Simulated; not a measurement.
# Al8UCr4, PBE: a self-consistent calculation at fixed positions

Program: an electronic-structure code (development build), plane waves with its own PAW datasets. The cell matches entry 1523292 of the Crystallography Open Database, at 1.029 times its volume per atom.

## Input

Lengths are in Å, energies in eV and positions fractional. Keys for the starting density, mixing and convergence are left out.

```yaml
crystal:
  lattice:
    - [0.0, 0.0, 5.146619]
    - [4.488172, -4.488172, 2.573309]
    - [4.488172, 4.488172, -2.573309]
  atoms:
    - { symbol: Al, position: [0.0, 0.3435, 0.3435] }
    - { symbol: Al, position: [0.3435, 0.6565, 0.3435] }
    - { symbol: Al, position: [0.0, 0.6565, 0.6565] }
    - { symbol: Al, position: [0.6565, 0.3435, 0.6565] }
    - { symbol: U, position: [0.0, 0.0, 0.0] }
    - { symbol: Al, position: [0.5, 0.784, 0.784] }
    - { symbol: Al, position: [0.284, 0.216, 0.784] }
    - { symbol: Al, position: [0.5, 0.216, 0.216] }
    - { symbol: Al, position: [0.716, 0.784, 0.216] }
    - { symbol: Cr, position: [0.5, 0.0, 0.5] }
    - { symbol: Cr, position: [0.5, 0.5, 0.0] }
    - { symbol: Cr, position: [0.0, 0.0, 0.5] }
    - { symbol: Cr, position: [0.0, 0.5, 0.0] }
kpoints:
  mp_grid: { grid: [4, 3, 3], shift: [0.0, 0.0, 0.0] }
magnetization:
  spin_polarized: false
scf:
  occupations: { method: fermi_dirac }
  lower_state_search: "off"
hamiltonian:
  pseudopotentials: { kind: paw }
  xc: pbe
basis:
  ecutwfc: 420
```

## Result

- Free energy: -31903.0078 eV per cell, -2454.0775 eV per atom (its zero depends on the PAW datasets)
- Energy extrapolated to zero smearing: -31902.7533 eV per cell
- Valence electrons: 94
- k-points at the start of the run: 14
- Spin: not polarised

Electrons near each atom are the smooth valence density's integral over a sphere (radii in Å: Al 1.40, U 1.40, Cr 1.40). The spheres may overlap, only waves up to 11 Å⁻¹ are summed, and the values aren't ionic charges.

| Atom | Electrons |
|---|---|
| Al 1 | 2.20 |
| Al 2 | 2.20 |
| Al 3 | 2.20 |
| Al 4 | 2.20 |
| U 5 | 10.81 |
| Al 6 | 2.37 |
| Al 7 | 2.37 |
| Al 8 | 2.37 |
| Al 9 | 2.37 |
| Cr 10 | 13.56 |
| Cr 11 | 13.56 |
| Cr 12 | 13.56 |
| Cr 13 | 13.56 |

Long-wave Fourier components of the smooth valence density, as the integral over the cell of the density times exp(-iG·r), in electrons:

| h k l | d, Å | Re | Im |
|---|---|---|---|
| 0 1 0 | 6.347 | 8.27 | 0.00 |
| 0 0 1 | 6.347 | 8.27 | 0.00 |
| 0 1 1 | 4.488 | -35.4 | 0.00 |
| 0 1 -1 | 4.488 | -35.4 | 0.00 |
| 1 0 0 | 4.465 | 6.65 | 0.00 |
| 1 0 -1 | 4.465 | 6.65 | 0.00 |
| 1 1 0 | 4.465 | 6.65 | 0.00 |
| 1 1 -1 | 4.465 | 6.65 | 0.00 |
| 0 2 0 | 3.174 | 41.4 | 0.00 |
| 0 0 2 | 3.174 | 41.4 | 0.00 |
| 1 0 -2 | 3.165 | 5.54 | 0.00 |
| 1 1 1 | 3.165 | 5.54 | 0.00 |
| 1 2 0 | 3.165 | 5.54 | 0.00 |
| 1 -1 -1 | 3.165 | 5.54 | 0.00 |

This state isn't known to be the ground state. Spin polarisation was switched off, and a magnetic state may lie much lower.
